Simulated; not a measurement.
# Pb2SrAl2, a composed functional: a self-consistent calculation at fixed positions

Program: an electronic-structure code (development build), plane waves with its own PAW datasets. The cell matches entry 7222882 of the Crystallography Open Database, at 1.005 times its volume per atom.

## Input

Lengths are in Å, energies in eV and positions fractional. Keys for the starting density, mixing and convergence are left out.

```yaml
crystal:
  lattice:
    - [-2.23345564, 2.23345564, 5.60367008]
    - [2.23345564, -2.23345564, 5.60367008]
    - [2.23345564, 2.23345564, -5.60367008]
  atoms:
    - { symbol: Pb, position: [0.378, 0.378, 0.0] }
    - { symbol: Pb, position: [0.622, 0.622, 0.0] }
    - { symbol: Sr, position: [0.0, 0.0, 0.0] }
    - { symbol: Al, position: [0.75, 0.25, 0.5] }
    - { symbol: Al, position: [0.25, 0.75, 0.5] }
kpoints:
  mp_grid: { grid: [4, 4, 6], shift: [0.0, 0.0, 0.0] }
magnetization:
  spin_polarized: false
scf:
  occupations: { method: fermi_dirac, width: 0.0174 }
  lower_state_search: "off"
hamiltonian:
  pseudopotentials: { kind: paw }
  xc:
    exchange: { pbe: { weight: 1.0, kappa: 0.525, mu: 0.1447 } }
    correlation: pbesol
basis:
  ecutwfc: 420
```

## Result

- Free energy: -28126.8734 eV per cell, -5625.3747 eV per atom (its zero depends on the PAW datasets)
- Energy extrapolated to zero smearing: -28126.8725 eV per cell
- Valence electrons: 44
- k-points at the start of the run: 34
- Spin: not polarised

Electrons near each atom are the smooth valence density's integral over a sphere (radii in Å: Pb 1.40, Sr 1.40, Al 1.40). The spheres may overlap, only waves up to 11 Å⁻¹ are summed, and the values aren't ionic charges.

| Atom | Electrons |
|---|---|
| Pb 1 | 12.46 |
| Pb 2 | 12.46 |
| Sr 3 | 8.10 |
| Al 4 | 2.24 |
| Al 5 | 2.24 |

Long-wave Fourier components of the smooth valence density, as its integral over the cell times exp(-iG·r), in electrons:

| h k l | d, Å | Re | Im |
|---|---|---|---|
| 1 1 -1 | 5.604 | 4.66 | 0.00 |
| 1 0 -1 | 4.149 | -7.87 | 0.00 |
| 0 1 0 | 4.149 | -7.87 | 0.00 |
| 0 1 -1 | 4.149 | -7.87 | 0.00 |
| 1 0 0 | 4.149 | -7.87 | 0.00 |
| 1 -1 0 | 3.159 | 19.4 | 0.00 |
| 0 0 1 | 3.159 | 19.4 | 0.00 |
| 2 1 -2 | 2.866 | 13.8 | 0.00 |
| 1 2 -2 | 2.866 | 13.8 | 0.00 |
| 1 2 -1 | 2.866 | 13.8 | 0.00 |
| 2 1 -1 | 2.866 | 13.8 | 0.00 |
| 2 2 -2 | 2.802 | -9.11 | 0.00 |
| 1 1 -2 | 2.752 | 5.23 | 0.00 |
| 2 0 -1 | 2.752 | 5.23 | 0.00 |

This state isn't known to be the ground state.
